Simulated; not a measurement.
# Fe9CoDy2, r2SCAN: a self-consistent calculation at fixed positions

Program: an electronic-structure code (development build), plane waves with its own PAW datasets. The cell is a crystal's, with a point defect. It was generated, and needn't be a real material.

## Input

Lengths are in Å, energies in eV and positions fractional. Keys for the starting density, mixing and convergence are left out.

```yaml
crystal:
  lattice:
    - [2.209714, 4.114376, 0.048197]
    - [-2.500684, 4.328935, 4.171017]
    - [2.474855, -4.220888, 4.043754]
  atoms:
    - { symbol: Fe, position: [0.337528, 0.658676, 0.359767] }
    - { symbol: Fe, position: [0.287618, 0.160078, 0.835791] }
    - { symbol: Fe, position: [0.613755, 0.849339, 0.158058] }
    - { symbol: Co, position: [0.659024, 0.311184, 0.632654] }
    - { symbol: Fe, position: [0.485428, 0.524408, 0.00346] }
    - { symbol: Fe, position: [0.484386, 0.996518, 0.489384] }
    - { symbol: Fe, position: [0.513584, 0.216517, 0.25702] }
    - { symbol: Fe, position: [0.464734, 0.750053, 0.736741] }
    - { symbol: Fe, position: [0.991679, 0.496473, 0.008584] }
    - { symbol: Fe, position: [0.961902, 0.020896, 0.497587] }
    - { symbol: Dy, position: [0.992762, 0.006048, 0.006702] }
    - { symbol: Dy, position: [0.030302, 0.503142, 0.500958] }
kpoints:
  mp_grid: { grid: [5, 3, 3], shift: [0.0, 0.0, 0.5] }
magnetization:
  spin_polarized: false
scf:
  occupations: { method: fermi_dirac, width: 0.0209 }
  lower_state_search: standard
hamiltonian:
  pseudopotentials: { kind: paw }
  xc: r2scan
basis:
  ecutwfc: 500
```

## Result

- Free energy: -66721.0897 eV per cell, -5560.0908 eV per atom (its zero depends on the PAW datasets)
- Energy extrapolated to zero smearing: -66721.0663 eV per cell
- Valence electrons: 201
- k-points at the start of the run: 23
- Spin: not polarised

Electrons near each atom are the smooth valence density's integral over a sphere (radii in Å: Fe 1.40, Co 1.39, Dy 1.40). The spheres may overlap, only waves up to 11 Å⁻¹ are summed, and the values aren't ionic charges.

| Atom | Electrons |
|---|---|
| Fe 1 | 16.06 |
| Fe 2 | 16.04 |
| Fe 3 | 16.22 |
| Co 4 | 17.26 |
| Fe 5 | 15.95 |
| Fe 6 | 16.20 |
| Fe 7 | 16.45 |
| Fe 8 | 16.09 |
| Fe 9 | 16.00 |
| Fe 10 | 16.63 |
| Dy 11 | 18.06 |
| Dy 12 | 18.06 |

Long-wave Fourier components of the smooth valence density, as its integral over the cell times exp(-iG·r), in electrons:

| h k l | d, Å | Re | Im |
|---|---|---|---|
| 0 1 0 | 5.935 | 5.65 | -2.40 |
| 0 0 1 | 5.830 | -6.19 | -2.32 |
| 0 1 -1 | 4.214 | -17.2 | 6.22 |
| 1 1 -1 | 4.186 | -26.8 | -15.4 |
| 0 1 1 | 4.106 | 4.64 | 1.35 |
| 1 1 0 | 4.088 | 3.52 | -2.80 |
| 1 0 -1 | 4.021 | 0.09 | -6.71 |
| 1 0 0 | 3.979 | -23.9 | -6.02 |
| 1 2 -1 | 3.028 | -4.99 | 8.56 |
| 1 1 -2 | 2.973 | 5.50 | 5.60 |
| 1 2 0 | 2.971 | 24.7 | -1.64 |
| 0 2 0 | 2.967 | 25.6 | -12.7 |
| 0 0 2 | 2.915 | 34.0 | -3.59 |
| 1 0 -2 | 2.894 | 16.6 | -0.30 |

This state isn't known to be the ground state.
